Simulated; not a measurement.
# YGe2Pt2, PBE: a self-consistent calculation at fixed positions

Program: an electronic-structure code (development build), plane waves with its own PAW datasets. The cell is disordered. It was generated, and needn't be a real material.

## Input

Lengths are in Å, energies in eV and positions fractional. Keys for the starting density, mixing and convergence are left out.

```yaml
crystal:
  lattice:
    - [4.7913, -0.007624, 0.240292]
    - [-0.158132, 5.002548, -0.082496]
    - [1.073543, -0.386037, 3.974393]
  atoms:
    - { symbol: "Y", position: [0.912702, 0.241606, 0.967946] }
    - { symbol: Ge, position: [0.658356, 0.747826, 0.160763] }
    - { symbol: Ge, position: [0.488467, 0.440234, 0.707539] }
    - { symbol: Pt, position: [0.109295, 0.759514, 0.371828] }
    - { symbol: Pt, position: [0.452306, 0.942176, 0.760182] }
kpoints:
  mp_grid: { grid: [4, 4, 5], shift: [0.0, 0.5, 0.5] }
magnetization:
  spin_polarized: false
scf:
  occupations: { method: fermi_dirac }
  lower_state_search: "off"
hamiltonian:
  pseudopotentials: { kind: paw }
  xc: pbe
basis:
  ecutwfc: 420
```

## Result

- Free energy: -37486.4371 eV per cell, -7497.2874 eV per atom (its zero depends on the PAW datasets)
- Energy extrapolated to zero smearing: -37486.3930 eV per cell
- Valence electrons: 75
- k-points at the start of the run: 40
- Spin: not polarised

Electrons near each atom are the smooth valence density's integral over a sphere (radii in Å: Y 1.40, Ge 1.40, Pt 1.40). The spheres may overlap, only waves up to 11 Å⁻¹ are summed, and the values aren't ionic charges.

| Atom | Electrons |
|---|---|
| Y 1 | 9.00 |
| Ge 2 | 13.46 |
| Ge 3 | 13.16 |
| Pt 4 | 17.01 |
| Pt 5 | 17.29 |

Long-wave Fourier components of the smooth valence density, as the integral over the cell of the density times exp(-iG·r), in electrons:

| h k l | d, Å | Re | Im |
|---|---|---|---|
| 0 1 0 | 4.971 | 3.90 | 19.6 |
| 1 0 0 | 4.565 | -14.0 | -0.42 |
| 0 0 1 | 3.909 | 1.36 | 6.31 |
| 1 0 1 | 3.555 | 3.02 | -9.65 |
| 1 1 0 | 3.366 | 2.76 | -4.67 |
| 1 -1 0 | 3.358 | -3.25 | -1.45 |
| 0 1 -1 | 3.256 | -14.7 | -8.58 |
| 1 -1 1 | 3.040 | 2.34 | 9.47 |
| 0 1 1 | 2.918 | 19.0 | -4.99 |
| 1 1 1 | 2.763 | -4.81 | -10.8 |
| 1 0 -1 | 2.602 | -7.02 | 28.1 |
| 0 2 0 | 2.486 | -8.36 | 12.1 |
| 1 1 -1 | 2.381 | -10.6 | -14.0 |
| 2 0 1 | 2.301 | -21.0 | 20.8 |

This state isn't known to be the ground state.
